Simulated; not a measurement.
# SiLiGa, a composed functional with spin-orbit coupling: a self-consistent calculation at fixed positions

Program: an electronic-structure code (development build), plane waves with its own PAW datasets. The cell is strained, with displaced atoms. It was generated, and needn't be a real material.

## Input

Lengths are in Å, energies in eV and positions fractional. Keys for the starting density, mixing and convergence are left out.

```yaml
crystal:
  lattice:
    - [-0.025576, 2.952009, 3.08922]
    - [3.075951, -0.034031, 3.097675]
    - [3.060251, 2.944764, -0.01833]
  atoms:
    - { symbol: Si, position: [0.534755, 0.525735, 0.538149] }
    - { symbol: Li, position: [0.980583, 0.888927, 0.084466] }
    - { symbol: Ga, position: [0.22663, 0.311989, 0.273951] }
kpoints:
  mp_grid: { grid: [3, 3, 3], shift: [0, 0, 0] }
magnetization:
  noncollinear: true
  spin_orbit: true
scf:
  occupations: { method: fermi_dirac }
hamiltonian:
  pseudopotentials: { kind: paw_fr }
  xc:
    exchange: pbe
    correlation: pbe
    exx: [{ coeff: 0.197, omega: 0.422 }, { coeff: 0.083 }]
basis:
  ecutwfc: 420
```

## Result

The hybrid ran on the mesh above. Its free energy and density were then corrected to a 5×5×5 mesh, by adding the change that a PBE run showed between the two meshes.

- Free energy: -4623.4251 eV per cell, -1541.1417 eV per atom (its zero depends on the PAW datasets)
- Valence electrons: 20
- k-points at the start of the run: 14
- Spin: spinor wavefunctions, with every site's spin moment under 0.01 μB

Electrons near each atom are the smooth valence density's integral over a sphere (radii in Å: Si 1.40, Li 1.40, Ga 1.40). The spheres may overlap, only waves up to 11 Å⁻¹ are summed, and the values aren't ionic charges.

| Atom | Electrons |
|---|---|
| Si 1 | 3.14 |
| Li 2 | 3.03 |
| Ga 3 | 12.13 |

Long-wave Fourier components of the smooth valence density, as the integral over the cell of the density times exp(-iG·r), in electrons:

| h k l | d, Å | Re | Im |
|---|---|---|---|
| 0 1 0 | 3.542 | -3.84 | -7.51 |
| 1 0 0 | 3.529 | 1.84 | -9.18 |
| 0 0 1 | 3.517 | -1.29 | -10.4 |
| 1 1 1 | 3.489 | 4.44 | 10.5 |
| 1 1 0 | 3.103 | -6.68 | 3.22 |
| 0 1 1 | 3.081 | -5.03 | 4.65 |
| 1 0 1 | 2.965 | -6.46 | -1.14 |
| 1 0 -1 | 2.190 | 8.39 | 3.11 |
| 1 2 1 | 2.183 | 6.17 | -4.03 |
| 0 1 -1 | 2.153 | 7.67 | -0.33 |
| 1 -1 0 | 2.151 | 7.59 | 2.91 |
| 2 1 1 | 2.134 | 8.52 | -1.20 |
| 1 1 2 | 2.122 | 7.80 | -4.20 |
| 1 2 0 | 1.867 | 4.04 | 6.59 |

This state isn't known to be the ground state.
